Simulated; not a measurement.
# Cl4Be2, PBE: a self-consistent calculation at fixed positions

Program: an electronic-structure code (development build), plane waves with its own PAW datasets. The cell is a crystal's, with a point defect. It was generated, and needn't be a real material.

## Input

Lengths are in Å, energies in eV and positions fractional. Keys for the starting density, mixing and convergence are left out.

```yaml
crystal:
  lattice:
    - [0.00393, 0.009425, 5.189491]
    - [5.222935, -0.01214, 0.003974]
    - [2.598239, 4.887629, -2.583917]
  atoms:
    - { symbol: Cl, position: [0.154601, 0.094083, 0.249846] }
    - { symbol: Cl, position: [0.883721, 0.951737, 0.755595] }
    - { symbol: Be, position: [0.393382, 0.285278, 0.770341] }
    - { symbol: Cl, position: [0.573307, 0.665961, 0.222583] }
    - { symbol: Be, position: [0.255998, 0.006419, 0.980821] }
    - { symbol: Cl, position: [0.762167, 0.035234, 0.975333] }
kpoints:
  mp_grid: { grid: [4, 4, 4], shift: [0.0, 0.0, 0.0] }
magnetization:
  spin_polarized: false
scf:
  occupations: { method: fermi_dirac, width: 0.0221 }
  lower_state_search: "off"
hamiltonian:
  pseudopotentials: { kind: paw }
  xc: pbe
total_charge: 1
basis:
  ecutwfc: 420
```

## Result

- Free energy: -4501.4380 eV per cell, -750.2397 eV per atom (its zero depends on the PAW datasets)
- Energy extrapolated to zero smearing: -4501.4329 eV per cell
- Valence electrons: 31
- k-points at the start of the run: 36
- Spin: not polarised

Electrons near each atom are the smooth valence density's integral over a sphere (radii in Å: Cl 1.28, Be 1.31). The spheres may overlap, only waves up to 11 Å⁻¹ are summed, and the values aren't ionic charges.

| Atom | Electrons |
|---|---|
| Cl 1 | 6.23 |
| Cl 2 | 6.42 |
| Be 3 | 1.82 |
| Cl 4 | 6.24 |
| Be 5 | 2.71 |
| Cl 6 | 6.70 |

Long-wave Fourier components of the smooth valence density, as its integral over the cell times exp(-iG·r), in electrons:

| h k l | d, Å | Re | Im |
|---|---|---|---|
| 0 0 1 | 4.898 | 7.70 | -3.55 |
| 0 1 0 | 4.618 | 12.4 | 0.96 |
| 0 1 1 | 4.600 | 6.82 | 3.43 |
| 1 0 0 | 4.593 | 1.52 | 4.67 |
| 1 0 -1 | 4.579 | 4.90 | -0.68 |
| 1 1 0 | 3.684 | 3.15 | -1.48 |
| 1 -1 -1 | 3.679 | 1.29 | 7.20 |
| 1 -1 0 | 2.950 | 8.57 | 4.31 |
| 1 1 -1 | 2.945 | 11.0 | 1.02 |
| 1 1 1 | 2.943 | -9.45 | 3.46 |
| 1 -1 -2 | 2.933 | -9.36 | 1.70 |
| 0 1 -1 | 2.775 | 2.44 | -2.88 |
| 1 0 1 | 2.768 | -3.80 | 5.63 |
| 0 1 2 | 2.763 | 0.46 | -0.08 |

This state isn't known to be the ground state.
